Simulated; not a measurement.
# Hg2GeLu4, r2SCAN: a self-consistent calculation at fixed positions

Program: an electronic-structure code (development build), plane waves with its own PAW datasets. The cell is a known structure type with other elements put in, at an estimated volume. It was generated, and needn't be a real material.

## Input

Lengths are in Å, energies in eV and positions fractional. Keys for the starting density, mixing and convergence are left out.

```yaml
crystal:
  lattice:
    - [0.0, 5.664014, 0.0]
    - [5.664014, 0.0, 0.0]
    - [2.832007, 2.832007, -5.614492]
  atoms:
    - { symbol: Hg, position: [0.25, 0.75, 0.5] }
    - { symbol: Ge, position: [0.75, 0.25, 0.5] }
    - { symbol: Lu, position: [0.8816, 0.3103, 0.7628] }
    - { symbol: Lu, position: [0.6897, 0.6444, 0.2372] }
    - { symbol: Lu, position: [0.3556, 0.9269, 0.7628] }
    - { symbol: Lu, position: [0.0731, 0.1184, 0.2372] }
    - { symbol: Hg, position: [0.5, 0.5, 0.0] }
kpoints:
  mp_grid: { grid: [4, 4, 3], shift: [0.0, 0.0, 0.5] }
magnetization:
  spin_polarized: false
scf:
  occupations: { method: fermi_dirac }
  lower_state_search: "off"
hamiltonian:
  pseudopotentials: { kind: paw }
  xc: r2scan
basis:
  ecutwfc: 500
```

## Result

- Free energy: -90928.6186 eV per cell, -12989.8027 eV per atom (its zero depends on the PAW datasets)
- Energy extrapolated to zero smearing: -90928.5270 eV per cell
- Valence electrons: 154
- k-points at the start of the run: 26
- Spin: not polarised

Electrons near each atom are the smooth valence density's integral over a sphere (radii in Å: Hg 1.40, Ge 1.40, Lu 1.40). The spheres may overlap, only waves up to 11 Å⁻¹ are summed, and the values aren't ionic charges.

| Atom | Electrons |
|---|---|
| Hg 1 | 18.91 |
| Ge 2 | 13.92 |
| Lu 3 | 23.10 |
| Lu 4 | 23.09 |
| Lu 5 | 23.09 |
| Lu 6 | 23.09 |
| Hg 7 | 18.93 |

Long-wave Fourier components of the smooth valence density, as its integral over the cell times exp(-iG·r), in electrons:

| h k l | d, Å | Re | Im |
|---|---|---|---|
| 0 0 1 | 5.614 | -5.46 | 0.00 |
| 0 1 0 | 5.057 | -2.91 | -3.52 |
| 0 1 1 | 5.057 | -2.90 | 3.52 |
| 1 0 0 | 5.057 | -2.90 | 3.52 |
| 1 0 1 | 5.057 | -2.91 | -3.52 |
| 1 1 1 | 4.005 | -9.03 | 0.00 |
| 1 -1 0 | 4.005 | -9.03 | 0.00 |
| 1 1 0 | 3.260 | 37.3 | -66.6 |
| 1 1 2 | 3.260 | 37.3 | 66.6 |
| 1 -1 1 | 3.260 | 37.3 | -66.6 |
| 1 -1 -1 | 3.260 | 37.3 | 66.6 |
| 0 1 2 | 3.123 | -22.2 | 10.4 |
| 0 1 -1 | 3.123 | -22.2 | -10.4 |
| 1 0 2 | 3.123 | -22.2 | -10.4 |

This state isn't known to be the ground state.
